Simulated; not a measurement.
# SbNi2Na3O6, a composed functional +U: a self-consistent calculation at fixed positions

Program: an electronic-structure code (development build), plane waves with its own PAW datasets. The cell is a known structure type with other elements put in, then strained and with its atoms displaced. It was generated, and needn't be a real material.

## Input

Lengths are in Å, energies in eV and positions fractional. Keys for the starting density, mixing and convergence are left out.

```yaml
crystal:
  lattice:
    - [2.740039, 4.710813, 0.086463]
    - [2.804506, -4.74813, -0.055202]
    - [1.845659, -0.093293, -5.332428]
  atoms:
    - { symbol: Sb, position: [0.003005, 0.011842, 0.026619] }
    - { symbol: Ni, position: [0.677071, 0.322123, 0.990499] }
    - { symbol: Ni, position: [0.326958, 0.674668, 0.002341] }
    - { symbol: Na, position: [0.497501, 0.486648, 0.499325] }
    - { symbol: Na, position: [0.802255, 0.140509, 0.49317] }
    - { symbol: Na, position: [0.145777, 0.825859, 0.499062] }
    - { symbol: O, position: [0.625522, 0.936762, 0.197184] }
    - { symbol: O, position: [0.046973, 0.382131, 0.798029] }
    - { symbol: O, position: [0.379315, 0.049187, 0.798916] }
    - { symbol: O, position: [0.96023, 0.618972, 0.200539] }
    - { symbol: O, position: [0.752132, 0.739992, 0.802855] }
    - { symbol: O, position: [0.268685, 0.247784, 0.199641] }
kpoints:
  mp_grid: { grid: [4, 4, 4], shift: [0.0, 0.0, 0.0] }
magnetization:
  spin_polarized: false
scf:
  occupations: { method: fermi_dirac, width: 0.1469 }
  lower_state_search: "off"
hamiltonian:
  pseudopotentials: { kind: paw }
  xc: { exchange: r2scan, correlation: pbesol }
  hubbard:
    projectors: all-electron-ortho-atomic
    sites: [{ species: Ni, l: d, u_eff: 5.13 }]
basis:
  ecutwfc: 500
```

## Result

- Free energy: -26096.1885 eV per cell, -2174.6824 eV per atom (its zero depends on the PAW datasets)
- Energy extrapolated to zero smearing: -26096.1839 eV per cell
- Valence electrons: 114
- k-points at the start of the run: 36
- Spin: not polarised

Electrons near each atom are the smooth valence density's integral over a sphere (radii in Å: Sb 1.40, Ni 1.38, Na 1.40, O 0.95). The spheres may overlap, only waves up to 11 Å⁻¹ are summed, and the values aren't ionic charges.

| Atom | Electrons |
|---|---|
| Sb 1 | 13.58 |
| Ni 2 | 17.48 |
| Ni 3 | 17.45 |
| Na 4 | 8.35 |
| Na 5 | 8.44 |
| Na 6 | 8.48 |
| O 7 | 5.78 |
| O 8 | 5.71 |
| O 9 | 5.70 |
| O 10 | 5.72 |
| O 11 | 5.65 |
| O 12 | 5.76 |

Eigenvalues of the Hubbard occupation matrices (for one spin):

- Ni 2 3d: 0.22 0.99 0.99 1.00 1.00
- Ni 3 3d: 0.22 0.99 0.99 1.00 1.00

Long-wave Fourier components of the smooth valence density, as its integral over the cell times exp(-iG·r), in electrons:

| h k l | d, Å | Re | Im |
|---|---|---|---|
| 0 0 1 | 5.341 | 30.8 | -1.56 |
| 1 -1 0 | 4.728 | -6.56 | -0.68 |
| 0 1 0 | 4.596 | 0.01 | -0.21 |
| 1 0 0 | 4.584 | -1.28 | 0.95 |
| 0 1 1 | 4.143 | -2.12 | -3.29 |
| 1 0 1 | 4.052 | -3.24 | -2.59 |
| 1 -1 -1 | 3.594 | -9.05 | 3.94 |
| 1 -1 1 | 3.488 | -6.25 | -0.53 |
| 1 0 -1 | 3.095 | -1.87 | 0.63 |
| 0 1 -1 | 3.064 | -4.47 | 1.38 |
| 1 1 1 | 2.729 | 15.0 | -5.82 |
| 1 -2 0 | 2.706 | 11.9 | 1.89 |
| 2 -1 0 | 2.699 | 8.78 | -2.70 |
| 0 1 2 | 2.679 | -2.55 | -3.55 |

This state isn't known to be the ground state.
